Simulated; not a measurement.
# Be2Si2Na2, a composed functional: a self-consistent calculation at fixed positions

Program: an electronic-structure code (development build), plane waves with its own PAW datasets. The cell is a known structure type with other elements put in, then strained and with its atoms displaced. It was generated, and needn't be a real material.

## Input

Lengths are in Å, energies in eV and positions fractional. Keys for the starting density, mixing and convergence are left out.

```yaml
crystal:
  lattice:
    - [3.929356, 0.000131, 0.017264]
    - [0.000131, 3.961032, -0.025644]
    - [0.030807, -0.045762, 7.051894]
  atoms:
    - { symbol: Be, position: [0.766464, 0.275086, 0.007107] }
    - { symbol: Be, position: [0.277743, 0.728692, 0.98495] }
    - { symbol: Si, position: [0.271451, 0.232299, 0.191969] }
    - { symbol: Si, position: [0.756829, 0.742805, 0.763466] }
    - { symbol: Na, position: [0.289309, 0.259311, 0.626753] }
    - { symbol: Na, position: [0.752909, 0.738548, 0.391141] }
kpoints:
  mp_grid: { grid: [3, 3, 2], shift: [0, 0, 0] }
magnetization:
  spin_polarized: false
scf:
  occupations: { method: fermi_dirac, width: 0.0302 }
hamiltonian:
  pseudopotentials: { kind: paw }
  xc:
    exchange: pbe
    correlation: pbe
    exx: { coeff: 0.279, omega: 0.204 }
basis:
  ecutwfc: 420
```

## Result

The hybrid ran on the mesh above. Its free energy and density were then corrected to a 5×5×3 mesh, by adding the change that a PBE run showed between the two meshes.

- Free energy: -4429.7490 eV per cell, -738.2915 eV per atom (its zero depends on the PAW datasets)
- Valence electrons: 30
- k-points at the start of the run: 10
- Spin: not polarised

Electrons near each atom are the smooth valence density's integral over a sphere (radii in Å: Be 1.31, Si 1.40, Na 1.40). The spheres may overlap, only waves up to 11 Å⁻¹ are summed, and the values aren't ionic charges.

| Atom | Electrons |
|---|---|
| Be 1 | 1.66 |
| Be 2 | 1.64 |
| Si 3 | 3.18 |
| Si 4 | 3.12 |
| Na 5 | 8.37 |
| Na 6 | 8.37 |

Long-wave Fourier components of the smooth valence density, as its integral over the cell times exp(-iG·r), in electrons:

| h k l | d, Å | Re | Im |
|---|---|---|---|
| 0 0 1 | 7.051 | -7.67 | 0.97 |
| 0 1 0 | 3.961 | -1.13 | -0.02 |
| 1 0 0 | 3.929 | -1.91 | 0.22 |
| 0 0 2 | 3.526 | -0.02 | -0.90 |
| 0 1 -1 | 3.473 | -5.83 | -0.74 |
| 1 0 1 | 3.445 | 7.49 | -2.16 |
| 0 1 1 | 3.434 | 6.86 | -1.17 |
| 1 0 -1 | 3.420 | -5.59 | 0.00 |
| 1 1 0 | 2.790 | -13.5 | 1.47 |
| 1 -1 0 | 2.789 | 13.6 | -1.97 |
| 0 1 -2 | 2.651 | 12.8 | 1.40 |
| 1 0 2 | 2.636 | -12.5 | 2.95 |
| 0 1 2 | 2.617 | -13.1 | 1.10 |
| 1 0 -2 | 2.613 | 12.6 | -0.39 |

This state isn't known to be the ground state.
